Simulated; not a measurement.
# Th4Zn2, PBEsol with spin-orbit coupling: a self-consistent calculation at fixed positions

Program: an electronic-structure code (development build), plane waves with its own PAW datasets. The cell is strained, with displaced atoms. It was generated, and needn't be a real material.

## Input

Lengths are in Å, energies in eV and positions fractional. Keys for the starting density, mixing and convergence are left out.

```yaml
crystal:
  lattice:
    - [0.042258, -0.013716, 5.636249]
    - [3.978564, -3.893105, 2.855837]
    - [3.779805, 3.736604, -2.798894]
  atoms:
    - { symbol: Th, position: [0.713071, 0.48155, 0.868132] }
    - { symbol: Th, position: [0.192505, 0.171142, 0.539303] }
    - { symbol: Th, position: [0.384814, 0.467888, 0.170068] }
    - { symbol: Th, position: [0.826309, 0.824964, 0.506114] }
    - { symbol: Zn, position: [0.277026, 0.971562, 0.024073] }
    - { symbol: Zn, position: [0.732935, 0.979105, 0.99904] }
kpoints:
  mp_grid: { grid: [4, 3, 4], shift: [0.5, 0.5, 0.0] }
magnetization:
  noncollinear: true
  spin_orbit: true
scf:
  occupations: { method: fermi_dirac }
hamiltonian:
  pseudopotentials: { kind: paw_fr }
  xc: pbesol
basis:
  ecutwfc: 420
```

## Result

- Free energy: -59073.3012 eV per cell, -9845.5502 eV per atom (its zero depends on the PAW datasets)
- Energy extrapolated to zero smearing: -59073.1888 eV per cell
- Valence electrons: 72
- k-points at the start of the run: 24
- Spin: spinor wavefunctions, with every site's spin moment under 0.01 μB

Electrons near each atom are the smooth valence density's integral over a sphere (radii in Å: Th 1.40, Zn 1.40). The spheres may overlap, only waves up to 11 Å⁻¹ are summed, and the values aren't ionic charges.

| Atom | Electrons |
|---|---|
| Th 1 | 8.58 |
| Th 2 | 8.56 |
| Th 3 | 8.58 |
| Th 4 | 8.54 |
| Zn 5 | 11.40 |
| Zn 6 | 11.43 |

Long-wave Fourier components of the smooth valence density, as the integral over the cell of the density times exp(-iG·r), in electrons:

| h k l | d, Å | Re | Im |
|---|---|---|---|
| 0 1 0 | 5.545 | 12.3 | 0.73 |
| 0 0 1 | 5.324 | 14.5 | -0.35 |
| 1 1 0 | 4.591 | -4.42 | -0.90 |
| 1 1 -1 | 4.539 | 0.67 | 0.78 |
| 1 0 -1 | 4.527 | -2.74 | -1.70 |
| 1 0 0 | 4.520 | -4.00 | 1.96 |
| 0 1 1 | 3.876 | 7.51 | 1.87 |
| 0 1 -1 | 3.806 | 6.11 | 1.57 |
| 1 2 0 | 3.002 | -12.1 | -0.20 |
| 1 2 -1 | 2.970 | 10.5 | 1.17 |
| 1 -1 -1 | 2.961 | -11.0 | 0.50 |
| 1 -1 0 | 2.942 | 7.98 | -1.79 |
| 1 1 1 | 2.925 | 8.45 | -2.97 |
| 1 0 -2 | 2.897 | 11.0 | 0.49 |

This state isn't known to be the ground state.
